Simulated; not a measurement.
# O6Nd2Li2, r2SCAN: a self-consistent calculation at fixed positions

Program: an electronic-structure code (development build), plane waves with its own PAW datasets. The cell is a known structure type with other elements put in, at an estimated volume. It was generated, and needn't be a real material.

## Input

Lengths are in Å, energies in eV and positions fractional. Keys for the starting density, mixing and convergence are left out.

```yaml
crystal:
  lattice:
    - [2.655915, 1.533398, 4.309805]
    - [-2.655915, 1.533398, 4.309805]
    - [0.0, -3.066786, 4.309805]
  atoms:
    - { symbol: O, position: [0.7943, 0.7057, 0.25] }
    - { symbol: O, position: [0.25, 0.7943, 0.7057] }
    - { symbol: O, position: [0.7057, 0.25, 0.7943] }
    - { symbol: O, position: [0.2057, 0.2943, 0.75] }
    - { symbol: O, position: [0.75, 0.2057, 0.2943] }
    - { symbol: O, position: [0.2943, 0.75, 0.2057] }
    - { symbol: Nd, position: [0.25, 0.25, 0.25] }
    - { symbol: Nd, position: [0.75, 0.75, 0.75] }
    - { symbol: Li, position: [0.0, 0.0, 0.0] }
    - { symbol: Li, position: [0.5, 0.5, 0.5] }
kpoints:
  mp_grid: { grid: [4, 4, 4], shift: [0.5, 0.5, 0.5] }
magnetization:
  spin_polarized: false
scf:
  occupations: { method: fermi_dirac }
  lower_state_search: standard
hamiltonian:
  pseudopotentials: { kind: paw }
  xc: r2scan
basis:
  ecutwfc: 500
```

## Result

- Free energy: -18512.6606 eV per cell, -1851.2661 eV per atom (its zero depends on the PAW datasets)
- Energy extrapolated to zero smearing: -18512.2987 eV per cell
- Valence electrons: 70
- k-points at the start of the run: 32 (the crystal's symmetry wasn't imposed)
- Spin: not polarised

Electrons near each atom are the smooth valence density's integral over a sphere (radii in Å: O 0.95, Nd 1.40, Li 1.40). The spheres may overlap, only waves up to 11 Å⁻¹ are summed, and the values aren't ionic charges.

| Atom | Electrons |
|---|---|
| O 1 | 5.57 |
| O 2 | 5.57 |
| O 3 | 5.57 |
| O 4 | 5.57 |
| O 5 | 5.57 |
| O 6 | 5.57 |
| Nd 7 | 11.30 |
| Nd 8 | 11.30 |
| Li 9 | 5.09 |
| Li 10 | 5.09 |

Long-wave Fourier components of the smooth valence density, as its integral over the cell times exp(-iG·r), in electrons:

| h k l | d, Å | Re | Im |
|---|---|---|---|
| 1 1 0 | 3.748 | -2.62 | 0.00 |
| 0 1 1 | 3.748 | -2.62 | 0.00 |
| 1 0 1 | 3.748 | -2.62 | 0.00 |
| 1 0 -1 | 2.656 | 5.67 | 0.00 |
| 0 1 -1 | 2.656 | 5.64 | 0.00 |
| 1 -1 0 | 2.656 | 5.67 | 0.00 |
| 2 1 1 | 2.645 | 6.87 | 0.00 |
| 1 2 1 | 2.645 | 6.84 | 0.00 |
| 1 1 2 | 2.645 | 6.84 | 0.00 |
| 2 1 0 | 2.261 | -7.65 | 0.00 |
| 1 2 0 | 2.261 | 7.64 | 0.00 |
| 1 0 2 | 2.261 | -7.64 | 0.00 |
| 0 1 2 | 2.261 | 7.64 | 0.00 |
| 2 0 1 | 2.261 | 7.65 | 0.00 |

This state isn't known to be the ground state.
